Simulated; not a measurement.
# Ca3NP, PBEsol: a self-consistent calculation at fixed positions

Program: an electronic-structure code (development build), plane waves with its own PAW datasets. The cell matches entry 1527232 of the Crystallography Open Database, at 1.012 times its volume per atom.

## Input

Lengths are in Å, energies in eV and positions fractional. Keys for the starting density, mixing and convergence are left out.

```yaml
crystal:
  lattice:
    - [4.749363, 0.0, 0.0]
    - [0.0, 4.749363, 0.0]
    - [0.0, 0.0, 4.749363]
  atoms:
    - { symbol: Ca, position: [0.0, 0.5, 0.5] }
    - { symbol: Ca, position: [0.5, 0.0, 0.5] }
    - { symbol: Ca, position: [0.5, 0.5, 0.0] }
    - { symbol: "N", position: [0.5, 0.5, 0.5] }
    - { symbol: P, position: [0.0, 0.0, 0.0] }
kpoints:
  mp_grid: { grid: [4, 4, 4], shift: [0.0, 0.0, 0.0] }
magnetization:
  spin_polarized: false
scf:
  occupations: { method: fermi_dirac }
  lower_state_search: "off"
hamiltonian:
  pseudopotentials: { kind: paw }
  xc: pbesol
basis:
  ecutwfc: 420
```

## Result

- Free energy: -6505.1291 eV per cell, -1301.0258 eV per atom (its zero depends on the PAW datasets)
- Energy extrapolated to zero smearing: -6505.1284 eV per cell
- Valence electrons: 40
- k-points at the start of the run: 10
- Spin: not polarised

Electrons near each atom are the smooth valence density's integral over a sphere (radii in Å: Ca 1.40, N 1.02, P 1.39). The spheres may overlap, only waves up to 11 Å⁻¹ are summed, and the values aren't ionic charges.

| Atom | Electrons |
|---|---|
| Ca 1 | 8.57 |
| Ca 2 | 8.57 |
| Ca 3 | 8.57 |
| N 4 | 4.80 |
| P 5 | 4.25 |

Long-wave Fourier components of the smooth valence density, as its integral over the cell times exp(-iG·r), in electrons:

| h k l | d, Å | Re | Im |
|---|---|---|---|
| 0 0 1 | 4.749 | -8.65 | 0.00 |
| 0 1 0 | 4.749 | -8.65 | 0.00 |
| 1 0 0 | 4.749 | -8.65 | 0.00 |
| 0 1 1 | 3.358 | 0.09 | 0.00 |
| 0 1 -1 | 3.358 | 0.09 | 0.00 |
| 1 0 1 | 3.358 | 0.09 | 0.00 |
| 1 0 -1 | 3.358 | 0.09 | 0.00 |
| 1 1 0 | 3.358 | 0.09 | 0.00 |
| 1 -1 0 | 3.358 | 0.09 | 0.00 |
| 1 1 1 | 2.742 | 13.8 | 0.00 |
| 1 1 -1 | 2.742 | 13.8 | 0.00 |
| 1 -1 1 | 2.742 | 13.8 | 0.00 |
| 1 -1 -1 | 2.742 | 13.8 | 0.00 |
| 0 0 2 | 2.375 | 16.9 | 0.00 |

This state isn't known to be the ground state.
